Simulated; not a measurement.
# O6Sr2GdRe, r2SCAN: a self-consistent calculation at fixed positions

Program: an electronic-structure code (development build), plane waves with its own PAW datasets. The cell matches entry 1534228 of the Crystallography Open Database, at 1.000 times its volume per atom.

## Input

Lengths are in Å, energies in eV and positions fractional. Keys for the starting density, mixing and convergence are left out.

```yaml
crystal:
  lattice:
    - [0.0, 4.11952, 4.11952]
    - [4.11952, 0.0, 4.11952]
    - [4.11952, 4.11952, 0.0]
  atoms:
    - { symbol: O, position: [0.75, 0.25, 0.25] }
    - { symbol: O, position: [0.25, 0.75, 0.25] }
    - { symbol: O, position: [0.25, 0.75, 0.75] }
    - { symbol: O, position: [0.75, 0.25, 0.75] }
    - { symbol: O, position: [0.25, 0.25, 0.75] }
    - { symbol: O, position: [0.75, 0.75, 0.25] }
    - { symbol: Sr, position: [0.25, 0.25, 0.25] }
    - { symbol: Sr, position: [0.75, 0.75, 0.75] }
    - { symbol: Gd, position: [0.5, 0.5, 0.5] }
    - { symbol: Re, position: [0.0, 0.0, 0.0] }
kpoints:
  mp_grid: { grid: [4, 4, 4], shift: [0.0, 0.0, 0.0] }
magnetization:
  spin_polarized: false
scf:
  occupations: { method: fermi_dirac }
  lower_state_search: standard
hamiltonian:
  pseudopotentials: { kind: paw }
  xc: r2scan
basis:
  ecutwfc: 500
```

## Result

- Free energy: -30750.5788 eV per cell, -3075.0579 eV per atom (its zero depends on the PAW datasets)
- Energy extrapolated to zero smearing: -30750.4511 eV per cell
- Valence electrons: 89
- k-points at the start of the run: 36 (the crystal's symmetry wasn't imposed)
- Spin: not polarised

Electrons near each atom are the smooth valence density's integral over a sphere (radii in Å: O 0.95, Sr 1.40, Gd 1.40, Re 1.40). The spheres may overlap, only waves up to 11 Å⁻¹ are summed, and the values aren't ionic charges.

| Atom | Electrons |
|---|---|
| O 1 | 5.74 |
| O 2 | 5.74 |
| O 3 | 5.74 |
| O 4 | 5.74 |
| O 5 | 5.74 |
| O 6 | 5.74 |
| Sr 7 | 7.94 |
| Sr 8 | 7.94 |
| Gd 9 | 16.77 |
| Re 10 | 13.78 |

Long-wave Fourier components of the smooth valence density, as its integral over the cell times exp(-iG·r), in electrons:

| h k l | d, Å | Re | Im |
|---|---|---|---|
| 0 0 1 | 4.757 | -2.73 | 0.00 |
| 0 1 0 | 4.757 | -2.73 | 0.00 |
| 1 0 0 | 4.757 | -2.73 | 0.00 |
| 1 1 1 | 4.757 | -2.73 | 0.00 |
| 0 1 1 | 4.120 | 21.6 | 0.00 |
| 1 0 1 | 4.120 | 21.6 | 0.00 |
| 1 1 0 | 4.120 | 21.6 | 0.00 |
| 0 1 -1 | 2.913 | 18.0 | 0.00 |
| 1 0 -1 | 2.913 | 18.0 | 0.00 |
| 1 1 2 | 2.913 | 18.0 | 0.00 |
| 1 2 1 | 2.913 | 18.0 | 0.00 |
| 1 -1 0 | 2.913 | 18.0 | 0.00 |
| 2 1 1 | 2.913 | 18.0 | 0.00 |
| 0 1 2 | 2.484 | -2.26 | 0.00 |

This state isn't known to be the ground state.
